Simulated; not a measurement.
# Tm4Tl4, PBE: a self-consistent calculation at fixed positions

Program: an electronic-structure code (development build), plane waves with its own PAW datasets. The cell is strained, with displaced atoms. It was generated, and needn't be a real material.

## Input

Lengths are in Å, energies in eV and positions fractional. Keys for the starting density, mixing and convergence are left out.

```yaml
crystal:
  lattice:
    - [7.524289, 0.006973, -0.007367]
    - [0.006973, 7.517479, 0.001302]
    - [-0.003683, 0.000651, 3.737888]
  atoms:
    - { symbol: Tm, position: [0.252209, 0.250249, 0.506757] }
    - { symbol: Tm, position: [0.266244, 0.762298, 0.502216] }
    - { symbol: Tm, position: [0.748618, 0.246213, 0.506704] }
    - { symbol: Tm, position: [0.753066, 0.747947, 0.467932] }
    - { symbol: Tl, position: [0.987775, 9.2e-05, 0.994014] }
    - { symbol: Tl, position: [0.999775, 0.506088, 0.022041] }
    - { symbol: Tl, position: [0.498588, 0.015171, 0.014641] }
    - { symbol: Tl, position: [0.510116, 0.493696, 0.991215] }
kpoints:
  mp_grid: { grid: [3, 3, 5], shift: [0.0, 0.5, 0.5] }
magnetization:
  spin_polarized: false
scf:
  occupations: { method: fermi_dirac }
  lower_state_search: "off"
hamiltonian:
  pseudopotentials: { kind: paw }
  xc: pbe
basis:
  ecutwfc: 420
```

## Result

- Free energy: -97425.6024 eV per cell, -12178.2003 eV per atom (its zero depends on the PAW datasets)
- Energy extrapolated to zero smearing: -97424.8694 eV per cell
- Valence electrons: 144
- k-points at the start of the run: 23
- Spin: not polarised

Electrons near each atom are the smooth valence density's integral over a sphere (radii in Å: Tm 1.40, Tl 1.40). The spheres may overlap, only waves up to 11 Å⁻¹ are summed, and the values aren't ionic charges.

| Atom | Electrons |
|---|---|
| Tm 1 | 20.90 |
| Tm 2 | 20.88 |
| Tm 3 | 20.93 |
| Tm 4 | 20.90 |
| Tl 5 | 11.42 |
| Tl 6 | 11.40 |
| Tl 7 | 11.47 |
| Tl 8 | 11.42 |

Long-wave Fourier components of the smooth valence density, as its integral over the cell times exp(-iG·r), in electrons:

| h k l | d, Å | Re | Im |
|---|---|---|---|
| 1 0 0 | 7.524 | -2.25 | 1.66 |
| 0 1 0 | 7.518 | 1.81 | -1.19 |
| 1 1 0 | 5.323 | -0.32 | -0.63 |
| 1 -1 0 | 5.313 | -0.03 | -1.87 |
| 2 0 0 | 3.762 | -36.1 | 4.86 |
| 0 2 0 | 3.759 | -36.4 | -0.14 |
| 0 0 1 | 3.738 | -36.1 | -2.97 |
| 2 1 0 | 3.367 | -5.38 | 2.20 |
| 1 2 0 | 3.365 | 5.69 | 0.75 |
| 2 -1 0 | 3.362 | 2.42 | 2.89 |
| 1 -2 0 | 3.360 | -1.93 | 0.77 |
| 1 0 -1 | 3.350 | -1.82 | 1.87 |
| 0 1 1 | 3.347 | 3.11 | -0.08 |
| 0 1 -1 | 3.346 | -5.97 | -0.69 |

This state isn't known to be the ground state.
